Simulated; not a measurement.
# FeO3In, a composed functional: a self-consistent calculation at fixed positions

Program: an electronic-structure code (development build), plane waves with its own PAW datasets. The cell is a known structure type with other elements put in, at an estimated volume. It was generated, and needn't be a real material.

## Input

Lengths are in Å, energies in eV and positions fractional. Keys for the starting density, mixing and convergence are left out.

```yaml
crystal:
  lattice:
    - [3.79287072, 0.0, 0.0]
    - [0.02647879, 3.79277546, 0.0]
    - [0.02647879, 0.02629719, 3.79268913]
  atoms:
    - { symbol: Fe, position: [0.5, 0.5, 0.5] }
    - { symbol: O, position: [0.0, 0.5, 0.5] }
    - { symbol: O, position: [0.5, 0.0, 0.5] }
    - { symbol: O, position: [0.5, 0.5, 0.0] }
    - { symbol: In, position: [0.0, 0.0, 0.0] }
kpoints:
  mp_grid: { grid: [5, 5, 5], shift: [0.0, 0.0, 0.0] }
magnetization:
  spin_polarized: false
scf:
  occupations: { method: gaussian, width: 0.0122 }
  lower_state_search: "off"
hamiltonian:
  pseudopotentials: { kind: paw }
  xc: { exchange: r2scan, correlation: pbesol }
basis:
  ecutwfc: 500
```

## Result

- Free energy: -11817.8464 eV per cell, -2363.5693 eV per atom (its zero depends on the PAW datasets)
- Energy extrapolated to zero smearing: -11817.8458 eV per cell
- Valence electrons: 47
- k-points at the start of the run: 19
- Spin: not polarised

Electrons near each atom are the smooth valence density's integral over a sphere (radii in Å: Fe 1.40, O 0.95, In 1.40). The spheres may overlap, only waves up to 11 Å⁻¹ are summed, and the values aren't ionic charges.

| Atom | Electrons |
|---|---|
| Fe 1 | 17.01 |
| O 2 | 5.70 |
| O 3 | 5.70 |
| O 4 | 5.70 |
| In 5 | 10.98 |

Long-wave Fourier components of the smooth valence density, as the integral over the cell of the density times exp(-iG·r), in electrons:

| h k l | d, Å | Re | Im |
|---|---|---|---|
| 0 0 1 | 3.793 | -8.80 | 0.00 |
| 0 1 0 | 3.793 | -8.80 | 0.00 |
| 1 0 0 | 3.793 | -8.80 | 0.00 |
| 0 1 1 | 2.691 | 13.2 | 0.00 |
| 1 0 1 | 2.691 | 13.2 | 0.00 |
| 1 1 0 | 2.691 | 13.2 | 0.00 |
| 0 1 -1 | 2.673 | 13.1 | 0.00 |
| 1 0 -1 | 2.673 | 13.1 | 0.00 |
| 1 -1 0 | 2.673 | 13.1 | 0.00 |
| 1 1 1 | 2.205 | 6.62 | 0.00 |
| 1 1 -1 | 2.185 | 6.51 | 0.00 |
| 1 -1 1 | 2.185 | 6.51 | 0.00 |
| 1 -1 -1 | 2.185 | 6.51 | 0.00 |
| 0 0 2 | 1.896 | 20.7 | 0.00 |

This state isn't known to be the ground state. Spin polarisation was switched off, and a magnetic state may lie much lower.
